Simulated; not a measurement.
# IrS, PBE: a self-consistent calculation at fixed positions

Program: an electronic-structure code (development build), plane waves with its own PAW datasets. The system is an isolated atom, molecule or cluster in a periodic box.

## Input

Lengths are in Å, energies in eV and positions fractional. Keys for the starting density, mixing and convergence are left out.

```yaml
crystal:
  lattice:
    - [8.596748, 0.0, 0.0]
    - [0.0, 5.743359, 0.0]
    - [0.0, 0.0, 10.608602]
  atoms:
    - { symbol: Ir, position: [0.235301, 0.339433, 0.684817] }
    - { symbol: S, position: [0.394964, 0.423359, 0.881591] }
kpoints:
  mp_grid: { grid: [1, 1, 1], shift: [0.0, 0.0, 0.0] }
magnetization:
  spin_polarized: false
scf:
  occupations: { method: fermi_dirac }
  lower_state_search: "off"
hamiltonian:
  pseudopotentials: { kind: paw }
  xc: pbe
basis:
  ecutwfc: 420
```

## Result

- Free energy: -12829.8727 eV per cell, -6414.9364 eV per atom (its zero depends on the PAW datasets)
- Energy extrapolated to zero smearing: -12829.6236 eV per cell
- Valence electrons: 23
- k-points at the start of the run: 1
- Spin: not polarised

Electrons near each atom are the smooth valence density's integral over a sphere (radii in Å: Ir 1.40, S 1.32). The spheres may overlap, only waves up to 11 Å⁻¹ are summed, and the values aren't ionic charges.

| Atom | Electrons |
|---|---|
| Ir 1 | 15.31 |
| S 2 | 4.85 |

Long-wave Fourier components of the smooth valence density, as its integral over the cell times exp(-iG·r), in electrons:

| h k l | d, Å | Re | Im |
|---|---|---|---|
| 0 0 1 | 10.609 | -2.18 | 18.7 |
| 1 0 0 | 8.597 | -2.92 | -19.0 |
| 1 0 1 | 6.679 | 12.5 | 2.08 |
| 1 0 -1 | 6.679 | -19.2 | 5.07 |
| 0 1 0 | 5.743 | -11.8 | -14.3 |
| 0 0 2 | 5.304 | -9.45 | -5.64 |
| 0 1 1 | 5.051 | 12.1 | -6.40 |
| 0 1 -1 | 5.051 | -12.0 | 12.4 |
| 1 1 0 | 4.776 | -10.1 | 10.0 |
| 1 -1 0 | 4.776 | 14.8 | 8.84 |
| 1 0 2 | 4.514 | -8.10 | 4.91 |
| 1 0 -2 | 4.514 | 5.90 | 12.8 |
| 1 1 1 | 4.355 | -2.24 | -9.13 |
| 1 1 -1 | 4.355 | 13.5 | 9.64 |

This state isn't known to be the ground state.
